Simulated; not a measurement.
# ZrF2, BLYP: a self-consistent calculation at fixed positions

Program: an electronic-structure code (development build), plane waves with its own PAW datasets. The system is an isolated atom, molecule or cluster in a periodic box.

## Input

Lengths are in Å, energies in eV and positions fractional. Keys for the starting density, mixing and convergence are left out.

```yaml
crystal:
  lattice:
    - [12.808151, 0.0, 0.0]
    - [0.0, 12.808151, 0.0]
    - [0.0, 0.0, 12.808151]
  atoms:
    - { symbol: Zr, position: [0.5, 0.5, 0.5] }
    - { symbol: F, position: [0.5, 0.5, 0.663260761] }
    - { symbol: F, position: [0.5, 0.5, 0.336739239] }
kpoints:
  mp_grid: { grid: [1, 1, 1], shift: [0.0, 0.0, 0.0] }
magnetization:
  spin_polarized: false
scf:
  occupations: { method: fermi_dirac }
  lower_state_search: "off"
hamiltonian:
  pseudopotentials: { kind: paw }
  xc: blyp
basis:
  ecutwfc: 420
```

## Result

- Free energy: -5817.8987 eV per cell, -1939.2996 eV per atom (its zero depends on the PAW datasets)
- Energy extrapolated to zero smearing: -5817.7366 eV per cell
- Valence electrons: 26
- k-points at the start of the run: 1
- Spin: not polarised

Electrons near each atom are the smooth valence density's integral over a sphere (radii in Å: Zr 1.40, F 0.96). The spheres may overlap, only waves up to 11 Å⁻¹ are summed, and the values aren't ionic charges.

| Atom | Electrons |
|---|---|
| Zr 1 | 9.75 |
| F 2 | 6.63 |
| F 3 | 6.63 |

Long-wave Fourier components of the smooth valence density, as its integral over the cell times exp(-iG·r), in electrons:

| h k l | d, Å | Re | Im |
|---|---|---|---|
| 0 0 1 | 12.808 | -18.3 | 0.00 |
| 0 1 0 | 12.808 | -25.2 | 0.00 |
| 1 0 0 | 12.808 | -25.2 | 0.00 |
| 0 1 1 | 9.057 | 17.6 | 0.00 |
| 0 1 -1 | 9.057 | 17.6 | 0.00 |
| 1 0 1 | 9.057 | 17.6 | 0.00 |
| 1 0 -1 | 9.057 | 17.6 | 0.00 |
| 1 1 0 | 9.057 | 24.5 | 0.00 |
| 1 -1 0 | 9.057 | 24.5 | 0.00 |
| 1 1 1 | 7.395 | -17.1 | 0.00 |
| 1 1 -1 | 7.395 | -17.1 | 0.00 |
| 1 -1 1 | 7.395 | -17.1 | 0.00 |
| 1 -1 -1 | 7.395 | -17.1 | 0.00 |
| 0 0 2 | 6.404 | 3.07 | 0.00 |

This state isn't known to be the ground state.
